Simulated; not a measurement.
# CuF6Cs2Rb, PBEsol: a self-consistent calculation at fixed positions

Program: an electronic-structure code (development build), plane waves with its own PAW datasets. The cell is a known structure type with other elements put in, at an estimated volume. It was generated, and needn't be a real material.

## Input

Lengths are in Å, energies in eV and positions fractional. Keys for the starting density, mixing and convergence are left out.

```yaml
crystal:
  lattice:
    - [0.0, 4.68977192, 4.68977192]
    - [4.68977192, 0.0, 4.68977192]
    - [4.68977192, 4.68977192, 0.0]
  atoms:
    - { symbol: Cu, position: [0.0, 0.0, 0.0] }
    - { symbol: F, position: [0.79, 0.21, 0.21] }
    - { symbol: F, position: [0.21, 0.79, 0.21] }
    - { symbol: F, position: [0.21, 0.79, 0.79] }
    - { symbol: F, position: [0.79, 0.21, 0.79] }
    - { symbol: F, position: [0.21, 0.21, 0.79] }
    - { symbol: F, position: [0.79, 0.79, 0.21] }
    - { symbol: Cs, position: [0.25, 0.25, 0.25] }
    - { symbol: Cs, position: [0.75, 0.75, 0.75] }
    - { symbol: Rb, position: [0.5, 0.5, 0.5] }
kpoints:
  mp_grid: { grid: [4, 4, 4], shift: [0.0, 0.0, 0.0] }
magnetization:
  spin_polarized: false
scf:
  occupations: { method: fermi_dirac }
  lower_state_search: "off"
hamiltonian:
  pseudopotentials: { kind: paw }
  xc: pbesol
basis:
  ecutwfc: 420
```

## Result

- Free energy: -25785.6228 eV per cell, -2578.5623 eV per atom (its zero depends on the PAW datasets)
- Energy extrapolated to zero smearing: -25785.4905 eV per cell
- Valence electrons: 88
- k-points at the start of the run: 8
- Spin: not polarised

Electrons near each atom are the smooth valence density's integral over a sphere (radii in Å: Cu 1.40, F 0.96, Cs 1.40, Rb 1.40). The spheres may overlap, only waves up to 11 Å⁻¹ are summed, and the values aren't ionic charges.

| Atom | Electrons |
|---|---|
| Cu 1 | 18.97 |
| F 2 | 6.64 |
| F 3 | 6.64 |
| F 4 | 6.64 |
| F 5 | 6.64 |
| F 6 | 6.64 |
| F 7 | 6.64 |
| Cs 8 | 6.67 |
| Cs 9 | 6.67 |
| Rb 10 | 7.49 |

Long-wave Fourier components of the smooth valence density, as its integral over the cell times exp(-iG·r), in electrons:

| h k l | d, Å | Re | Im |
|---|---|---|---|
| 0 0 1 | 5.415 | 20.1 | 0.00 |
| 0 1 0 | 5.415 | 20.1 | 0.00 |
| 1 0 0 | 5.415 | 20.1 | 0.00 |
| 1 1 1 | 5.415 | 20.1 | 0.00 |
| 0 1 1 | 4.690 | 26.2 | 0.00 |
| 1 0 1 | 4.690 | 26.2 | 0.00 |
| 1 1 0 | 4.690 | 26.2 | 0.00 |
| 0 1 -1 | 3.316 | 18.0 | 0.00 |
| 1 0 -1 | 3.316 | 18.0 | 0.00 |
| 1 1 2 | 3.316 | 18.0 | 0.00 |
| 1 -1 0 | 3.316 | 18.0 | 0.00 |
| 1 2 1 | 3.316 | 18.0 | 0.00 |
| 2 1 1 | 3.316 | 18.0 | 0.00 |
| 0 1 2 | 2.828 | 8.00 | 0.00 |

This state isn't known to be the ground state.
